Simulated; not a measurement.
# Ag4O4, revPBE0: a self-consistent calculation at fixed positions

Program: an electronic-structure code (development build), plane waves with its own PAW datasets. The cell is strained, with displaced atoms. It was generated, and needn't be a real material.

## Input

Lengths are in Å, energies in eV and positions fractional. Keys for the starting density, mixing and convergence are left out.

```yaml
crystal:
  lattice:
    - [2.889154, 5.141759, -0.194841]
    - [2.856768, -1.696061, -0.014768]
    - [-1.124795, -1.580001, -5.090835]
  atoms:
    - { symbol: Ag, position: [0.247746, 0.228191, 0.996826] }
    - { symbol: Ag, position: [0.725018, 0.791071, 0.023536] }
    - { symbol: Ag, position: [0.764174, 0.263568, 0.503472] }
    - { symbol: Ag, position: [0.262331, 0.759631, 0.488496] }
    - { symbol: O, position: [0.927222, 0.87468, 0.720638] }
    - { symbol: O, position: [0.390614, 0.3382, 0.772459] }
    - { symbol: O, position: [0.605439, 0.646849, 0.252039] }
    - { symbol: O, position: [0.077713, 0.128766, 0.273426] }
kpoints:
  mp_grid: { grid: [2, 4, 2], shift: [0, 0, 0] }
magnetization:
  spin_polarized: false
scf:
  occupations: { method: fermi_dirac, width: 0.0872 }
hamiltonian:
  pseudopotentials: { kind: paw }
  xc: revpbe0
basis:
  ecutwfc: 420
```

## Result

The hybrid ran on the mesh above. Its free energy and density were then corrected to a 3×5×4 mesh, by adding the change that a revPBE run showed between the two meshes.

- Free energy: -32646.4656 eV per cell, -4080.8082 eV per atom (its zero depends on the PAW datasets)
- Valence electrons: 100
- k-points at the start of the run: 12
- Spin: not polarised

Electrons near each atom are the smooth valence density's integral over a sphere (radii in Å: Ag 1.40, O 0.95). The spheres may overlap, only waves up to 11 Å⁻¹ are summed, and the values aren't ionic charges.

| Atom | Electrons |
|---|---|
| Ag 1 | 18.65 |
| Ag 2 | 18.68 |
| Ag 3 | 18.59 |
| Ag 4 | 18.41 |
| O 5 | 5.65 |
| O 6 | 5.77 |
| O 7 | 5.88 |
| O 8 | 5.69 |

Long-wave Fourier components of the smooth valence density, as its integral over the cell times exp(-iG·r), in electrons:

| h k l | d, Å | Re | Im |
|---|---|---|---|
| 1 0 0 | 5.582 | -0.93 | -0.49 |
| 0 0 1 | 5.153 | -1.28 | -2.96 |
| 1 0 -1 | 4.601 | -7.42 | -1.59 |
| 0 1 0 | 3.319 | 6.17 | -0.59 |
| 1 0 1 | 3.292 | -1.32 | -0.26 |
| 1 -1 0 | 2.896 | 15.2 | 3.35 |
| 2 0 -1 | 2.874 | 15.3 | -9.62 |
| 0 1 -1 | 2.836 | -0.36 | -0.94 |
| 1 1 0 | 2.812 | 1.82 | -4.41 |
| 2 0 0 | 2.791 | -39.8 | -0.19 |
| 0 1 1 | 2.747 | 7.57 | -1.13 |
| 1 1 -1 | 2.696 | -30.3 | 2.93 |
| 1 0 -2 | 2.695 | -9.85 | 0.49 |
| 1 -1 -1 | 2.688 | 38.4 | 3.69 |

This state isn't known to be the ground state.
